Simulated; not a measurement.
# Os2LuGa2, r2SCAN0: a self-consistent calculation at fixed positions

Program: an electronic-structure code (development build), plane waves with its own PAW datasets. The cell is a known structure type with other elements put in, then strained and with its atoms displaced. It was generated, and needn't be a real material.

## Input

Lengths are in Å, energies in eV and positions fractional. Keys for the starting density, mixing and convergence are left out.

```yaml
crystal:
  lattice:
    - [0.023836, 4.435683, -0.018346]
    - [4.286803, 0.023836, 0.066943]
    - [2.077538, 2.251076, -4.956146]
  atoms:
    - { symbol: Os, position: [0.749397, 0.262942, 0.509457], spin: 2.0 }
    - { symbol: Os, position: [0.259308, 0.755828, 0.493538], spin: -2.0 }
    - { symbol: Lu, position: [0.982665, 0.009881, 0.998536] }
    - { symbol: Ga, position: [0.373614, 0.385801, 0.242465] }
    - { symbol: Ga, position: [0.632643, 0.638626, 0.730525] }
kpoints:
  mp_grid: { grid: [3, 3, 2], shift: [0, 0, 0] }
magnetization:
  spin_polarized: true
scf:
  occupations: { method: fermi_dirac }
hamiltonian:
  pseudopotentials: { kind: paw }
  xc: r2scan0
basis:
  ecutwfc: 500
```

## Result

The hybrid ran on the mesh above. Its free energy and density were then corrected to a 5×5×4 mesh, by adding the change that an r2SCAN run showed between the two meshes.

- Free energy: -45104.8657 eV per cell, -9020.9731 eV per atom (its zero depends on the PAW datasets)
- Valence electrons: 83
- k-points at the start of the run: 10
- Spin: collinear
- Total spin moment of the cell: about 0.6 μB

Electrons near each atom are the smooth valence density's integral over a sphere (radii in Å: Os 1.40, Lu 1.40, Ga 1.40). The spheres may overlap, only waves up to 11 Å⁻¹ are summed, and the values aren't ionic charges. The spin moments are the program's own, from other spheres that don't overlap.

| Atom | Electrons | Spin moment, μB |
|---|---|---|
| Os 1 | 14.86 | 0.52 |
| Os 2 | 14.85 | 0.50 |
| Lu 3 | 22.58 | -0.10 |
| Ga 4 | 12.47 | -0.01 |
| Ga 5 | 12.67 | -0.02 |

Long-wave Fourier components of the smooth valence density, as its integral over the cell times exp(-iG·r), in electrons:

| h k l | d, Å | Re | Im |
|---|---|---|---|
| 0 0 1 | 4.979 | -5.61 | 0.37 |
| 1 0 1 | 4.065 | 4.55 | 1.41 |
| 1 0 0 | 4.039 | 4.52 | 2.46 |
| 0 1 0 | 3.982 | 4.57 | -0.07 |
| 0 1 1 | 3.892 | 6.94 | -1.26 |
| 1 1 1 | 3.099 | 17.2 | 2.59 |
| 1 -1 0 | 3.065 | 16.9 | 3.43 |
| 1 0 2 | 2.668 | 29.3 | 3.84 |
| 0 1 -1 | 2.665 | 27.8 | -3.12 |
| 1 1 0 | 2.651 | 30.8 | -0.57 |
| 1 0 -1 | 2.646 | 29.7 | 0.22 |
| 1 -1 1 | 2.644 | 30.9 | 3.14 |
| 1 1 2 | 2.612 | 30.3 | -0.64 |
| 0 1 2 | 2.585 | 26.1 | 0.63 |

This state isn't known to be the ground state.
